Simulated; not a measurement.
# DyTe, r2SCAN: a self-consistent calculation at fixed positions

Program: an electronic-structure code (development build), plane waves with its own PAW datasets. The cell is a known structure type with other elements put in, then strained and with its atoms displaced. It was generated, and needn't be a real material.

## Input

Lengths are in Å, energies in eV and positions fractional. Keys for the starting density, mixing and convergence are left out.

```yaml
crystal:
  lattice:
    - [0.103742, 3.136352, 3.146125]
    - [3.155303, 0.018756, 3.231112]
    - [3.119212, 3.185248, 0.054847]
  atoms:
    - { symbol: Dy, position: [0.140415, 0.976542, 0.928722] }
    - { symbol: Te, position: [0.462743, 0.531325, 0.542715] }
kpoints:
  mp_grid: { grid: [5, 5, 5], shift: [0.5, 0.0, 0.5] }
magnetization:
  spin_polarized: false
scf:
  occupations: { method: fermi_dirac }
  lower_state_search: standard
hamiltonian:
  pseudopotentials: { kind: paw }
  xc: r2scan
basis:
  ecutwfc: 500
```

## Result

- Free energy: -17610.7995 eV per cell, -8805.3997 eV per atom (its zero depends on the PAW datasets)
- Energy extrapolated to zero smearing: -17610.6262 eV per cell
- Valence electrons: 36
- k-points at the start of the run: 63
- Spin: not polarised

Electrons near each atom are the smooth valence density's integral over a sphere (radii in Å: Dy 1.40, Te 1.40). The spheres may overlap, only waves up to 11 Å⁻¹ are summed, and the values aren't ionic charges.

| Atom | Electrons |
|---|---|
| Dy 1 | 18.01 |
| Te 2 | 14.39 |

Long-wave Fourier components of the smooth valence density, as its integral over the cell times exp(-iG·r), in electrons:

| h k l | d, Å | Re | Im |
|---|---|---|---|
| 1 1 1 | 3.685 | 2.99 | -1.52 |
| 0 1 0 | 3.655 | 3.34 | 4.28 |
| 0 0 1 | 3.599 | 2.28 | 9.10 |
| 1 0 0 | 3.524 | -1.55 | -13.4 |
| 1 1 0 | 3.159 | 19.6 | -8.46 |
| 1 0 1 | 3.151 | 21.8 | -5.87 |
| 0 1 1 | 3.083 | 19.3 | 2.91 |
| 1 2 1 | 2.257 | 16.1 | -4.27 |
| 0 1 -1 | 2.242 | 16.4 | -2.45 |
| 1 1 2 | 2.228 | 15.7 | -1.69 |
| 2 1 1 | 2.219 | 10.7 | -9.06 |
| 1 -1 0 | 2.179 | 11.0 | -5.50 |
| 1 0 -1 | 2.158 | 8.01 | -6.12 |
| 1 2 0 | 1.926 | 1.47 | -3.68 |

This state isn't known to be the ground state.
